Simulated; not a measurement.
# P2Zn2K2, r2SCAN: a self-consistent calculation at fixed positions

Program: an electronic-structure code (development build), plane waves with its own PAW datasets. The cell is strained, with displaced atoms. It was generated, and needn't be a real material.

## Input

Lengths are in Å, energies in eV and positions fractional. Keys for the starting density, mixing and convergence are left out.

```yaml
crystal:
  lattice:
    - [2.006424, 3.49645, -0.035812]
    - [-1.994126, 3.48935, -0.021593]
    - [-0.035254, -0.082169, 9.534983]
  atoms:
    - { symbol: P, position: [0.334399, 0.334304, 0.251992] }
    - { symbol: P, position: [0.673425, 0.656459, 0.745525] }
    - { symbol: Zn, position: [0.335166, 0.327902, 0.750755] }
    - { symbol: Zn, position: [0.67237, 0.67065, 0.244778] }
    - { symbol: K, position: [0.991079, 0.99979, 0.001988] }
    - { symbol: K, position: [0.008349, 0.986075, 0.497349] }
kpoints:
  mp_grid: { grid: [5, 5, 2], shift: [0.0, 0.0, 0.5] }
magnetization:
  spin_polarized: false
scf:
  occupations: { method: fermi_dirac, width: 0.0554 }
  lower_state_search: "off"
hamiltonian:
  pseudopotentials: { kind: paw }
  xc: r2scan
basis:
  ecutwfc: 500
```

## Result

- Free energy: -11257.9811 eV per cell, -1876.3302 eV per atom (its zero depends on the PAW datasets)
- Energy extrapolated to zero smearing: -11257.9811 eV per cell
- Valence electrons: 52
- k-points at the start of the run: 25
- Spin: not polarised

Electrons near each atom are the smooth valence density's integral over a sphere (radii in Å: P 1.39, Zn 1.40, K 1.40). The spheres may overlap, only waves up to 11 Å⁻¹ are summed, and the values aren't ionic charges.

| Atom | Electrons |
|---|---|
| P 1 | 4.66 |
| P 2 | 4.65 |
| Zn 3 | 11.51 |
| Zn 4 | 11.52 |
| K 5 | 7.88 |
| K 6 | 7.88 |

Long-wave Fourier components of the smooth valence density, as the integral over the cell of the density times exp(-iG·r), in electrons:

| h k l | d, Å | Re | Im |
|---|---|---|---|
| 0 0 1 | 9.534 | 0.24 | -0.23 |
| 0 0 2 | 4.767 | -13.8 | -0.63 |
| 1 1 0 | 3.493 | -0.71 | 0.70 |
| 1 0 0 | 3.477 | 0.14 | 0.29 |
| 0 1 0 | 3.466 | 0.18 | 0.39 |
| 1 1 -1 | 3.297 | 10.8 | -0.20 |
| 1 0 -1 | 3.282 | -11.6 | 1.21 |
| 1 1 1 | 3.262 | -11.1 | 0.09 |
| 0 1 -1 | 3.260 | -11.8 | -0.08 |
| 0 1 1 | 3.256 | 11.6 | -0.47 |
| 1 0 1 | 3.251 | 11.3 | 0.35 |
| 0 0 3 | 3.178 | -0.76 | -0.49 |
| 1 1 -2 | 2.840 | 20.5 | -0.06 |
| 1 0 -2 | 2.829 | 18.4 | -0.47 |

This state isn't known to be the ground state.
